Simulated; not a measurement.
# LuS2Rb, PBEsol: a self-consistent calculation at fixed positions

Program: an electronic-structure code (development build), plane waves with its own PAW datasets. The cell matches entry 4030790 of the Crystallography Open Database, at 0.984 times its volume per atom.

## Input

Lengths are in Å, energies in eV and positions fractional. Keys for the starting density, mixing and convergence are left out.

```yaml
crystal:
  lattice:
    - [1.984554, 3.437341, 0.0]
    - [-1.984554, 3.437341, 0.0]
    - [0.0, -2.291561, 7.570913]
  atoms:
    - { symbol: Lu, position: [0.5, 0.5, 0.5] }
    - { symbol: S, position: [0.2303, 0.2303, 0.6909] }
    - { symbol: S, position: [0.7697, 0.7697, 0.3091] }
    - { symbol: Rb, position: [0.0, 0.0, 0.0] }
kpoints:
  mp_grid: { grid: [5, 5, 3], shift: [0.5, 0.5, 0.0] }
magnetization:
  spin_polarized: false
scf:
  occupations: { method: fermi_dirac, width: 0.0694 }
  lower_state_search: "off"
hamiltonian:
  pseudopotentials: { kind: paw }
  xc: pbesol
basis:
  ecutwfc: 420
```

## Result

- Free energy: -19605.6812 eV per cell, -4901.4203 eV per atom (its zero depends on the PAW datasets)
- Energy extrapolated to zero smearing: -19605.6812 eV per cell
- Valence electrons: 46
- k-points at the start of the run: 24
- Spin: not polarised

Electrons near each atom are the smooth valence density's integral over a sphere (radii in Å: Lu 1.40, S 1.32, Rb 1.40). The spheres may overlap, only waves up to 11 Å⁻¹ are summed, and the values aren't ionic charges.

| Atom | Electrons |
|---|---|
| Lu 1 | 22.84 |
| S 2 | 5.39 |
| S 3 | 5.39 |
| Rb 4 | 7.49 |

Long-wave Fourier components of the smooth valence density, as its integral over the cell times exp(-iG·r), in electrons:

| h k l | d, Å | Re | Im |
|---|---|---|---|
| 0 0 1 | 7.571 | -19.4 | 0.00 |
| 0 0 2 | 3.785 | 19.0 | 0.00 |
| 0 1 0 | 3.399 | -12.7 | 0.00 |
| 1 1 -1 | 3.399 | -12.7 | 0.00 |
| 1 0 0 | 3.399 | -12.7 | 0.00 |
| 1 1 0 | 3.290 | 16.7 | 0.00 |
| 0 1 -1 | 3.290 | 16.7 | 0.00 |
| 1 0 -1 | 3.290 | 16.7 | 0.00 |
| 0 1 1 | 2.941 | 25.6 | 0.00 |
| 1 1 -2 | 2.941 | 25.6 | 0.00 |
| 1 0 1 | 2.941 | 25.6 | 0.00 |
| 1 1 1 | 2.741 | -9.98 | 0.00 |
| 0 1 -2 | 2.741 | -9.98 | 0.00 |
| 1 0 -2 | 2.741 | -9.98 | 0.00 |

This state isn't known to be the ground state.
